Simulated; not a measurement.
# Se8Lu4Cu4, PBE: a self-consistent calculation at fixed positions

Program: an electronic-structure code (development build), plane waves with its own PAW datasets. The cell is a known structure type with other elements put in, then strained and with its atoms displaced. It was generated, and needn't be a real material.

## Input

Lengths are in Å, energies in eV and positions fractional. Keys for the starting density, mixing and convergence are left out.

```yaml
crystal:
  lattice:
    - [13.679763, -0.01361, -0.024139]
    - [-0.004047, 4.066525, 0.004319]
    - [-0.011457, 0.006894, 6.496213]
  atoms:
    - { symbol: Se, position: [0.457164, 0.282468, 0.700602] }
    - { symbol: Se, position: [0.043081, 0.654252, 0.265374] }
    - { symbol: Se, position: [0.950402, 0.220961, 0.75828] }
    - { symbol: Se, position: [0.546316, 0.6842, 0.263224] }
    - { symbol: Se, position: [0.29506, 0.174398, 0.247874] }
    - { symbol: Se, position: [0.205942, 0.780503, 0.724555] }
    - { symbol: Se, position: [0.791204, 0.298424, 0.236271] }
    - { symbol: Se, position: [0.699103, 0.744159, 0.787238] }
    - { symbol: Lu, position: [0.141314, 0.248615, 0.480993] }
    - { symbol: Lu, position: [0.356989, 0.721716, 0.014689] }
    - { symbol: Lu, position: [0.645904, 0.206631, 0.971153] }
    - { symbol: Lu, position: [0.867678, 0.767947, 0.504819] }
    - { symbol: Cu, position: [0.460181, 0.281827, 0.353814] }
    - { symbol: Cu, position: [0.048022, 0.75287, 0.885372] }
    - { symbol: Cu, position: [0.954335, 0.306822, 0.107819] }
    - { symbol: Cu, position: [0.562406, 0.786156, 0.59192] }
kpoints:
  mp_grid: { grid: [2, 5, 3], shift: [0.5, 0.0, 0.5] }
magnetization:
  spin_polarized: false
scf:
  occupations: { method: fermi_dirac }
  lower_state_search: "off"
hamiltonian:
  pseudopotentials: { kind: paw }
  xc: pbe
basis:
  ecutwfc: 420
```

## Result

- Free energy: -129197.5401 eV per cell, -8074.8463 eV per atom (its zero depends on the PAW datasets)
- Energy extrapolated to zero smearing: -129197.5386 eV per cell
- Valence electrons: 304
- k-points at the start of the run: 15
- Spin: not polarised

Electrons near each atom are the smooth valence density's integral over a sphere (radii in Å: Se 1.40, Lu 1.40, Cu 1.40). The spheres may overlap, only waves up to 11 Å⁻¹ are summed, and the values aren't ionic charges.

| Atom | Electrons |
|---|---|
| Se 1 | 15.16 |
| Se 2 | 15.44 |
| Se 3 | 15.23 |
| Se 4 | 15.46 |
| Se 5 | 15.32 |
| Se 6 | 15.19 |
| Se 7 | 15.19 |
| Se 8 | 15.47 |
| Lu 9 | 22.97 |
| Lu 10 | 22.80 |
| Lu 11 | 23.07 |
| Lu 12 | 22.76 |
| Cu 13 | 19.02 |
| Cu 14 | 18.52 |
| Cu 15 | 18.93 |
| Cu 16 | 18.82 |

Long-wave Fourier components of the smooth valence density, as its integral over the cell times exp(-iG·r), in electrons:

| h k l | d, Å | Re | Im |
|---|---|---|---|
| 1 0 0 | 13.680 | 1.03 | 2.48 |
| 2 0 0 | 6.840 | 40.3 | -4.87 |
| 0 0 1 | 6.496 | -2.56 | -4.95 |
| 1 0 -1 | 5.876 | 5.21 | 2.54 |
| 1 0 1 | 5.860 | -10.5 | 8.55 |
| 2 0 -1 | 4.719 | -35.7 | 9.03 |
| 2 0 1 | 4.702 | 19.2 | -0.14 |
| 3 0 0 | 4.560 | 6.51 | 7.74 |
| 0 1 0 | 4.066 | -9.42 | 0.09 |
| 1 -1 0 | 3.900 | -4.40 | -1.72 |
| 1 1 0 | 3.896 | -3.59 | -0.81 |
| 3 0 -1 | 3.738 | 107 | -17.7 |
| 3 0 1 | 3.726 | 92.8 | -1.97 |
| 2 -1 0 | 3.498 | -30.3 | -4.65 |

This state isn't known to be the ground state.
